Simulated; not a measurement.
# CoN2C2S2, r2SCAN +U: a self-consistent calculation at fixed positions

Program: an electronic-structure code (development build), plane waves with its own PAW datasets. The cell is strained, with displaced atoms. It was generated, and needn't be a real material.

## Input

Lengths are in Å, energies in eV and positions fractional. Keys for the starting density, mixing and convergence are left out.

```yaml
crystal:
  lattice:
    - [0.07128, 3.589941, 0.016595]
    - [5.199806, -1.692992, 0.090333]
    - [1.605148, 0.007048, -5.623723]
  atoms:
    - { symbol: Co, position: [0.01044, 0.989374, 0.005966] }
    - { symbol: "N", position: [0.854018, 0.727681, 0.814669] }
    - { symbol: "N", position: [0.150805, 0.275381, 0.165734] }
    - { symbol: C, position: [0.75926, 0.518243, 0.758591] }
    - { symbol: C, position: [0.229981, 0.473736, 0.214438] }
    - { symbol: S, position: [0.61197, 0.228538, 0.728333] }
    - { symbol: S, position: [0.37699, 0.749826, 0.274316] }
kpoints:
  mp_grid: { grid: [5, 4, 3], shift: [0.5, 0.0, 0.5] }
magnetization:
  spin_polarized: true
scf:
  occupations: { method: fermi_dirac, width: 0.0589 }
hamiltonian:
  pseudopotentials: { kind: paw }
  xc: r2scan
  hubbard:
    projectors: all-electron-ortho-atomic
    sites: [{ species: Co, l: d, u_eff: 4.0 }]
basis:
  ecutwfc: 500
```

## Result

- Free energy: -8213.7654 eV per cell, -1173.3951 eV per atom (its zero depends on the PAW datasets)
- Energy extrapolated to zero smearing: -8213.7654 eV per cell
- Valence electrons: 47
- k-points at the start of the run: 31
- Spin: collinear
- Total spin moment of the cell: about 3.0 μB

Electrons near each atom are the smooth valence density's integral over a sphere (radii in Å: Co 1.39, N 1.02, C 1.06, S 1.32). The spheres may overlap, only waves up to 11 Å⁻¹ are summed, and the values aren't ionic charges. The spin moments are the program's own, from other spheres that don't overlap.

| Atom | Electrons | Spin moment, μB |
|---|---|---|
| Co 1 | 16.48 | 2.49 |
| N 2 | 5.27 | 0.04 |
| N 3 | 5.46 | 0.03 |
| C 4 | 4.76 | 0.00 |
| C 5 | 5.05 | 0.00 |
| S 6 | 5.87 | 0.03 |
| S 7 | 5.88 | 0.03 |

Eigenvalues of the Hubbard occupation matrices (spin up; spin down):

- Co 1 3d: 0.98 0.99 0.99 0.99 1.00; 0.04 0.12 0.17 0.98 0.99

Long-wave Fourier components of the smooth valence density, as its integral over the cell times exp(-iG·r), in electrons:

| h k l | d, Å | Re | Im |
|---|---|---|---|
| 0 0 1 | 5.653 | 18.8 | -0.22 |
| 0 1 0 | 5.058 | 7.84 | 0.89 |
| 0 1 1 | 4.367 | 12.6 | 0.30 |
| 1 0 0 | 3.425 | 13.4 | -1.11 |
| 0 1 -1 | 3.365 | 12.8 | 0.46 |
| 1 -1 0 | 3.339 | 14.0 | -1.59 |
| 1 0 1 | 3.038 | 2.04 | -2.04 |
| 1 -1 -1 | 2.999 | 2.89 | -0.62 |
| 1 0 -1 | 2.832 | 26.1 | -0.88 |
| 0 0 2 | 2.826 | -0.03 | -2.00 |
| 0 1 2 | 2.791 | 9.67 | 0.00 |
| 1 -1 1 | 2.766 | 25.2 | -1.47 |
| 0 2 1 | 2.567 | 13.0 | 1.41 |
| 0 2 0 | 2.529 | 5.22 | 1.30 |

This state isn't known to be the ground state.
